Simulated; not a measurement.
# Te2Li2Tm2, PBEsol: a self-consistent calculation at fixed positions

Program: an electronic-structure code (development build), plane waves with its own PAW datasets. The cell is a known structure type with other elements put in, at an estimated volume. It was generated, and needn't be a real material.

## Input

Lengths are in Å, energies in eV and positions fractional. Keys for the starting density, mixing and convergence are left out.

```yaml
crystal:
  lattice:
    - [4.64039913, 0.0, 0.0]
    - [0.0, 4.64039913, 0.0]
    - [0.0, 0.0, 7.40028181]
  atoms:
    - { symbol: Te, position: [0.25, 0.25, 0.2056] }
    - { symbol: Te, position: [0.75, 0.75, 0.7944] }
    - { symbol: Li, position: [0.75, 0.25, 0.0] }
    - { symbol: Li, position: [0.25, 0.75, 0.0] }
    - { symbol: Tm, position: [0.25, 0.25, 0.67] }
    - { symbol: Tm, position: [0.75, 0.75, 0.33] }
kpoints:
  mp_grid: { grid: [4, 4, 3], shift: [0.5, 0.5, 0.5] }
magnetization:
  spin_polarized: false
scf:
  occupations: { method: fermi_dirac, width: 0.0168 }
  lower_state_search: "off"
hamiltonian:
  pseudopotentials: { kind: paw }
  xc: pbesol
basis:
  ecutwfc: 420
```

## Result

- Free energy: -39804.2285 eV per cell, -6634.0381 eV per atom (its zero depends on the PAW datasets)
- Energy extrapolated to zero smearing: -39804.2097 eV per cell
- Valence electrons: 84
- k-points at the start of the run: 6
- Spin: not polarised

Electrons near each atom are the smooth valence density's integral over a sphere (radii in Å: Te 1.40, Li 1.40, Tm 1.40). The spheres may overlap, only waves up to 11 Å⁻¹ are summed, and the values aren't ionic charges.

| Atom | Electrons |
|---|---|
| Te 1 | 14.14 |
| Te 2 | 14.14 |
| Li 3 | 2.77 |
| Li 4 | 2.77 |
| Tm 5 | 20.83 |
| Tm 6 | 20.83 |

Long-wave Fourier components of the smooth valence density, as its integral over the cell times exp(-iG·r), in electrons:

| h k l | d, Å | Re | Im |
|---|---|---|---|
| 0 0 1 | 7.400 | -7.18 | 0.00 |
| 0 1 1 | 3.931 | 9.46 | 0.00 |
| 0 1 -1 | 3.931 | -9.46 | 0.00 |
| 1 0 1 | 3.931 | 9.46 | 0.00 |
| 1 0 -1 | 3.931 | -9.46 | 0.00 |
| 0 0 2 | 3.700 | -33.4 | 0.00 |
| 1 1 0 | 3.281 | -49.5 | 0.00 |
| 1 -1 0 | 3.281 | 49.5 | 0.00 |
| 1 1 1 | 3.000 | 13.7 | 0.00 |
| 1 1 -1 | 3.000 | 13.7 | 0.00 |
| 1 -1 1 | 3.000 | -13.7 | 0.00 |
| 1 -1 -1 | 3.000 | -13.7 | 0.00 |
| 0 1 2 | 2.893 | -35.9 | 0.00 |
| 0 1 -2 | 2.893 | 35.9 | 0.00 |

This state isn't known to be the ground state.
